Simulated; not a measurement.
# Sr2O6Ti2, PBE: a self-consistent calculation at fixed positions

Program: an electronic-structure code (development build), plane waves with its own PAW datasets. The cell is strained, with displaced atoms. It was generated, and needn't be a real material.

## Input

Lengths are in Å, energies in eV and positions fractional. Keys for the starting density, mixing and convergence are left out.

```yaml
crystal:
  lattice:
    - [-0.01317, 5.441165, 0.004317]
    - [5.501295, -0.01317, 0.036754]
    - [2.718066, 2.710944, -3.852429]
  atoms:
    - { symbol: Sr, position: [0.740892, 0.276098, 0.505161] }
    - { symbol: Sr, position: [0.240344, 0.765018, 0.462756] }
    - { symbol: O, position: [0.244227, 0.250612, 0.497677] }
    - { symbol: O, position: [0.752023, 0.791121, 0.488041] }
    - { symbol: Ti, position: [0.030034, 0.008383, 0.00164] }
    - { symbol: Ti, position: [0.515253, 0.511931, 0.991785] }
    - { symbol: O, position: [0.752291, 0.244916, 0.973863] }
    - { symbol: O, position: [0.234003, 0.25497, 0.999874] }
    - { symbol: O, position: [0.289457, 0.784481, 0.957403] }
    - { symbol: O, position: [0.753057, 0.728041, 0.03808] }
kpoints:
  mp_grid: { grid: [4, 4, 5], shift: [0.0, 0.0, 0.5] }
magnetization:
  spin_polarized: false
scf:
  occupations: { method: gaussian, width: 0.0125 }
  lower_state_search: "off"
hamiltonian:
  pseudopotentials: { kind: paw }
  xc: pbe
basis:
  ecutwfc: 420
```

## Result

- Free energy: -15507.9338 eV per cell, -1550.7934 eV per atom (its zero depends on the PAW datasets)
- Energy extrapolated to zero smearing: -15507.9338 eV per cell
- Valence electrons: 80
- k-points at the start of the run: 42
- Spin: not polarised

Electrons near each atom are the smooth valence density's integral over a sphere (radii in Å: Sr 1.40, O 0.95, Ti 1.40). The spheres may overlap, only waves up to 11 Å⁻¹ are summed, and the values aren't ionic charges.

| Atom | Electrons |
|---|---|
| Sr 1 | 8.13 |
| Sr 2 | 8.11 |
| O 3 | 5.74 |
| O 4 | 5.76 |
| Ti 5 | 12.63 |
| Ti 6 | 11.98 |
| O 7 | 5.73 |
| O 8 | 5.82 |
| O 9 | 5.78 |
| O 10 | 5.74 |

Long-wave Fourier components of the smooth valence density, as its integral over the cell times exp(-iG·r), in electrons:

| h k l | d, Å | Re | Im |
|---|---|---|---|
| 0 1 0 | 4.513 | 1.35 | -0.11 |
| 0 1 1 | 4.457 | 2.37 | -0.22 |
| 1 0 0 | 4.456 | -0.42 | -0.57 |
| 1 0 1 | 4.449 | -0.66 | -1.81 |
| 1 -1 0 | 3.878 | 15.1 | -1.90 |
| 0 0 1 | 3.873 | 15.0 | -0.34 |
| 1 1 1 | 3.859 | 14.8 | -4.10 |
| 1 -1 1 | 2.752 | 12.7 | -2.62 |
| 0 2 1 | 2.750 | 12.6 | -4.69 |
| 1 1 0 | 2.748 | 12.6 | -4.99 |
| 1 -1 -1 | 2.729 | 13.1 | 1.60 |
| 2 0 1 | 2.721 | 12.5 | -0.44 |
| 1 1 2 | 2.719 | 12.3 | 2.01 |
| 1 -2 0 | 2.352 | -0.59 | -0.15 |

This state isn't known to be the ground state.
